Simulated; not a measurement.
# PtSe3Tl2Fe2, LDA: a self-consistent calculation at fixed positions

Program: an electronic-structure code (development build), plane waves with its own PAW datasets. The cell is a crystal's, with a point defect. It was generated, and needn't be a real material.

## Input

Lengths are in Å, energies in eV and positions fractional. Keys for the starting density, mixing and convergence are left out.

```yaml
crystal:
  lattice:
    - [-0.019568, 5.371622, -0.014106]
    - [5.900825, -2.707149, -0.021854]
    - [3.332991, 0.004143, -6.117052]
  atoms:
    - { symbol: Pt, position: [0.565576, 0.111772, 0.694134] }
    - { symbol: Se, position: [0.460276, 0.910886, 0.285152] }
    - { symbol: Tl, position: [0.195592, 0.379287, 0.368785] }
    - { symbol: Tl, position: [0.829371, 0.709193, 0.605229] }
    - { symbol: Fe, position: [0.228425, 0.970297, 0.034972], spin: 4, spin_axis: [0.00215, -0.91571, -0.40184] }
    - { symbol: Fe, position: [0.706483, 0.969675, 0.014611], spin: 4, spin_axis: [0.26038, -0.75071, 0.60716] }
    - { symbol: Se, position: [0.182872, 0.381982, 0.905429] }
    - { symbol: Se, position: [0.840658, 0.657054, 0.084249] }
kpoints:
  mp_grid: { grid: [4, 4, 3], shift: [0.5, 0.5, 0.5] }
magnetization:
  noncollinear: true
  spin_orbit: false
scf:
  occupations: { method: fermi_dirac }
hamiltonian:
  pseudopotentials: { kind: paw }
  xc: lda
basis:
  ecutwfc: 420
```

## Result

- Free energy: -59526.0367 eV per cell, -7440.7546 eV per atom (its zero depends on the PAW datasets)
- Energy extrapolated to zero smearing: -59525.9763 eV per cell
- Valence electrons: 124
- k-points at the start of the run: 24
- Spin: spinor wavefunctions
- Total spin moment of the cell: about (0.0, 0.0, 0.1) μB

Electrons near each atom are the smooth valence density's integral over a sphere (radii in Å: Pt 1.40, Se 1.40, Tl 1.40, Fe 1.40). The spheres may overlap, only waves up to 11 Å⁻¹ are summed, and the values aren't ionic charges. The spin moments are the program's own, under a smooth weight round each atom that overlaps its neighbours', so an atom can show some of a neighbour's spin and they needn't add up to the total.

| Atom | Electrons | Spin moment (x, y, z), μB |
|---|---|---|
| Pt 1 | 16.86 | 0.03, 0.02, 0.12 |
| Se 2 | 15.42 | 0.00, 0.00, 0.01 |
| Tl 3 | 11.19 | 0.00, 0.00, 0.00 |
| Tl 4 | 11.15 | 0.00, 0.00, 0.00 |
| Fe 5 | 16.17 | -0.54, -0.30, -2.10 |
| Fe 6 | 16.19 | 0.55, 0.30, 2.12 |
| Se 7 | 14.85 | 0.00, 0.00, -0.02 |
| Se 8 | 15.26 | -0.01, -0.01, -0.05 |

Long-wave Fourier components of the smooth valence density, as its integral over the cell times exp(-iG·r), in electrons:

| h k l | d, Å | Re | Im |
|---|---|---|---|
| 0 0 1 | 6.101 | 28.5 | -4.09 |
| 0 1 1 | 5.442 | 30.1 | 3.27 |
| 0 1 0 | 5.159 | 23.0 | 7.89 |
| 1 -1 0 | 4.782 | -7.87 | 2.67 |
| 1 0 0 | 4.747 | -7.50 | 0.50 |
| 1 0 1 | 4.242 | 0.91 | -2.08 |
| 1 -1 -1 | 4.242 | 2.51 | -0.82 |
| 0 1 2 | 3.457 | 22.4 | -6.33 |
| 1 -1 1 | 3.418 | 7.33 | 0.95 |
| 1 0 -1 | 3.392 | 16.7 | -2.33 |
| 0 1 -1 | 3.242 | -3.96 | 8.66 |
| 1 -2 -1 | 3.172 | -26.3 | 0.87 |
| 1 1 1 | 3.151 | -26.6 | 0.72 |
| 0 0 2 | 3.050 | 13.9 | -8.73 |

This state isn't known to be the ground state.
